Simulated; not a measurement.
# BGeO4Li, r2SCAN: a self-consistent calculation at fixed positions

Program: an electronic-structure code (development build), plane waves with its own PAW datasets. The cell is strained, with displaced atoms. It was generated, and needn't be a real material.

## Input

Lengths are in Å, energies in eV and positions fractional. Keys for the starting density, mixing and convergence are left out.

```yaml
crystal:
  lattice:
    - [-3.270929, 3.221175, -0.017785]
    - [0.019305, 3.22126, 3.464776]
    - [3.301481, 3.251756, -0.01033]
  atoms:
    - { symbol: B, position: [0.286323, 0.485628, 0.235505] }
    - { symbol: Ge, position: [0.710048, 0.510867, 0.760902] }
    - { symbol: O, position: [0.589713, 0.296677, 0.110114] }
    - { symbol: O, position: [0.110392, 0.221841, 0.664925] }
    - { symbol: O, position: [0.863379, 0.799383, 0.870246] }
    - { symbol: O, position: [0.339422, 0.763748, 0.351927] }
    - { symbol: Li, position: [0.028454, 0.969762, 0.02875] }
kpoints:
  mp_grid: { grid: [5, 5, 5], shift: [0.0, 0.5, 0.0] }
magnetization:
  spin_polarized: false
scf:
  occupations: { method: fermi_dirac, width: 0.0143 }
  lower_state_search: "off"
hamiltonian:
  pseudopotentials: { kind: paw }
  xc: r2scan
basis:
  ecutwfc: 500
```

## Result

- Free energy: -6932.8815 eV per cell, -990.4116 eV per atom (its zero depends on the PAW datasets)
- Energy extrapolated to zero smearing: -6932.8815 eV per cell
- Valence electrons: 44
- k-points at the start of the run: 63
- Spin: not polarised

Electrons near each atom are the smooth valence density's integral over a sphere (radii in Å: B 1.15, Ge 1.40, O 0.95, Li 1.40). The spheres may overlap, only waves up to 11 Å⁻¹ are summed, and the values aren't ionic charges.

| Atom | Electrons |
|---|---|
| B 1 | 2.68 |
| Ge 2 | 13.81 |
| O 3 | 5.84 |
| O 4 | 5.59 |
| O 5 | 5.58 |
| O 6 | 5.69 |
| Li 7 | 6.94 |

Long-wave Fourier components of the smooth valence density, as the integral over the cell of the density times exp(-iG·r), in electrons:

| h k l | d, Å | Re | Im |
|---|---|---|---|
| 0 0 1 | 3.865 | 4.81 | 9.49 |
| 0 1 1 | 3.848 | 1.54 | -7.39 |
| 1 0 0 | 3.845 | -0.46 | 7.41 |
| 1 1 0 | 3.818 | 7.02 | -8.74 |
| 0 1 0 | 3.479 | -8.10 | 1.04 |
| 1 0 -1 | 3.286 | 12.5 | 1.00 |
| 1 1 1 | 3.236 | 12.8 | 0.55 |
| 1 -1 -1 | 2.392 | -2.58 | -17.6 |
| 1 1 -1 | 2.386 | -7.32 | 12.7 |
| 1 0 1 | 2.380 | -9.62 | 12.3 |
| 1 2 1 | 2.359 | -8.64 | -14.3 |
| 0 1 2 | 2.317 | -3.82 | -0.06 |
| 2 1 0 | 2.295 | -4.18 | 0.40 |
| 0 1 -1 | 2.078 | -0.26 | 5.53 |

This state isn't known to be the ground state.
